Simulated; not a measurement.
# SiCaO4Sr2, PBE: a self-consistent calculation at fixed positions

Program: an electronic-structure code (development build), plane waves with its own PAW datasets. The cell is a known structure type with other elements put in, at an estimated volume. It was generated, and needn't be a real material.

## Input

Lengths are in Å, energies in eV and positions fractional. Keys for the starting density, mixing and convergence are left out.

```yaml
crystal:
  lattice:
    - [-2.821202, 2.821202, 3.625583]
    - [2.821202, -2.821202, 3.625583]
    - [2.821202, 2.821202, -3.625583]
  atoms:
    - { symbol: Si, position: [0.0, 0.0, 0.0] }
    - { symbol: Ca, position: [0.5, 0.5, 0.0] }
    - { symbol: O, position: [0.331, 0.331, 0.378] }
    - { symbol: O, position: [0.669, 0.047, 0.0] }
    - { symbol: O, position: [0.953, 0.953, 0.622] }
    - { symbol: O, position: [0.047, 0.669, 0.0] }
    - { symbol: Sr, position: [0.75, 0.25, 0.5] }
    - { symbol: Sr, position: [0.25, 0.75, 0.5] }
kpoints:
  mp_grid: { grid: [4, 4, 5], shift: [0.0, 0.0, 0.0] }
magnetization:
  spin_polarized: false
scf:
  occupations: { method: tetrahedron }
  lower_state_search: "off"
hamiltonian:
  pseudopotentials: { kind: paw }
  xc: pbe
basis:
  ecutwfc: 420
```

## Result

- Free energy: -11814.7470 eV per cell, -1476.8434 eV per atom (its zero depends on the PAW datasets)
- Valence electrons: 58
- k-points at the start of the run: 27
- Spin: not polarised

Electrons near each atom are the smooth valence density's integral over a sphere (radii in Å: Si 1.40, Ca 1.40, O 0.95, Sr 1.40). The spheres may overlap, only waves up to 11 Å⁻¹ are summed, and the values aren't ionic charges.

| Atom | Electrons |
|---|---|
| Si 1 | 4.68 |
| Ca 2 | 8.51 |
| O 3 | 5.76 |
| O 4 | 5.76 |
| O 5 | 5.76 |
| O 6 | 5.76 |
| Sr 7 | 8.60 |
| Sr 8 | 8.60 |

Long-wave Fourier components of the smooth valence density, as its integral over the cell times exp(-iG·r), in electrons:

| h k l | d, Å | Re | Im |
|---|---|---|---|
| 0 1 0 | 4.453 | -0.24 | 0.00 |
| 0 1 -1 | 4.453 | -0.24 | 0.00 |
| 1 0 0 | 4.453 | -0.24 | 0.00 |
| 1 0 -1 | 4.453 | -0.24 | 0.00 |
| 0 0 1 | 3.990 | -1.17 | 0.00 |
| 1 -1 0 | 3.990 | -1.17 | 0.00 |
| 1 1 -1 | 3.626 | -7.72 | 0.00 |
| 1 -1 1 | 2.821 | 2.37 | 0.00 |
| 1 -1 -1 | 2.821 | 2.37 | 0.00 |
| 0 2 -1 | 2.683 | 13.3 | -14.1 |
| 1 1 0 | 2.683 | 13.3 | 14.1 |
| 1 1 -2 | 2.683 | 13.3 | 14.1 |
| 2 0 -1 | 2.683 | 13.3 | -14.1 |
| 0 1 1 | 2.383 | -6.71 | 7.60 |

This state isn't known to be the ground state.
